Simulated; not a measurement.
# Mn2W2O8, r2SCAN: a self-consistent calculation at fixed positions

Program: an electronic-structure code (development build), plane waves with its own PAW datasets. The cell is a known structure type with other elements put in, at an estimated volume. It was generated, and needn't be a real material.

## Input

Lengths are in Å, energies in eV and positions fractional. Keys for the starting density, mixing and convergence are left out.

```yaml
crystal:
  lattice:
    - [4.65613163, 0.0, 0.0]
    - [0.72526734, 5.73302815, 0.0]
    - [-0.20570089, -0.11251698, 4.82612136]
  atoms:
    - { symbol: Mn, position: [0.4962, 0.6621, 0.2362] }
    - { symbol: Mn, position: [0.5038, 0.3379, 0.7638] }
    - { symbol: W, position: [0.0166, 0.1745, 0.267] }
    - { symbol: W, position: [0.9834, 0.8255, 0.733] }
    - { symbol: O, position: [0.2481, 0.3556, 0.4171] }
    - { symbol: O, position: [0.7519, 0.6444, 0.5829] }
    - { symbol: O, position: [0.2243, 0.8769, 0.4324] }
    - { symbol: O, position: [0.7757, 0.1231, 0.5676] }
    - { symbol: O, position: [0.7293, 0.3859, 0.0956] }
    - { symbol: O, position: [0.2707, 0.6141, 0.9044] }
    - { symbol: O, position: [0.7845, 0.9036, 0.0512] }
    - { symbol: O, position: [0.2155, 0.0964, 0.9488] }
kpoints:
  mp_grid: { grid: [4, 3, 4], shift: [0.0, 0.0, 0.5] }
magnetization:
  spin_polarized: false
scf:
  occupations: { method: fermi_dirac }
  lower_state_search: "off"
hamiltonian:
  pseudopotentials: { kind: paw }
  xc: r2scan
basis:
  ecutwfc: 500
```

## Result

- Free energy: -33151.0666 eV per cell, -2762.5889 eV per atom (its zero depends on the PAW datasets)
- Energy extrapolated to zero smearing: -33150.8954 eV per cell
- Valence electrons: 106
- k-points at the start of the run: 24
- Spin: not polarised

Electrons near each atom are the smooth valence density's integral over a sphere (radii in Å: Mn 1.40, W 1.40, O 0.95). The spheres may overlap, only waves up to 11 Å⁻¹ are summed, and the values aren't ionic charges.

| Atom | Electrons |
|---|---|
| Mn 1 | 14.97 |
| Mn 2 | 14.97 |
| W 3 | 13.81 |
| W 4 | 13.81 |
| O 5 | 5.88 |
| O 6 | 5.88 |
| O 7 | 5.88 |
| O 8 | 5.88 |
| O 9 | 5.85 |
| O 10 | 5.85 |
| O 11 | 5.80 |
| O 12 | 5.80 |

Long-wave Fourier components of the smooth valence density, as the integral over the cell of the density times exp(-iG·r), in electrons:

| h k l | d, Å | Re | Im |
|---|---|---|---|
| 0 1 0 | 5.731 | -1.73 | 0.00 |
| 0 0 1 | 4.826 | 0.06 | 0.00 |
| 1 0 0 | 4.616 | -2.19 | 0.00 |
| 1 1 0 | 3.836 | 22.9 | 0.00 |
| 0 1 -1 | 3.735 | -2.74 | 0.00 |
| 0 1 1 | 3.650 | -0.22 | 0.00 |
| 1 0 -1 | 3.403 | -1.68 | 0.00 |
| 1 -1 0 | 3.394 | 23.5 | 0.00 |
| 1 0 1 | 3.272 | -6.52 | 0.00 |
| 1 1 -1 | 3.076 | 33.7 | 0.00 |
| 1 1 1 | 2.935 | -27.8 | 0.00 |
| 0 2 0 | 2.866 | -14.7 | 0.00 |
| 1 -1 -1 | 2.796 | -24.6 | 0.00 |
| 1 -1 1 | 2.757 | 26.0 | 0.00 |

This state isn't known to be the ground state. Spin polarisation was switched off, and a magnetic state may lie much lower.
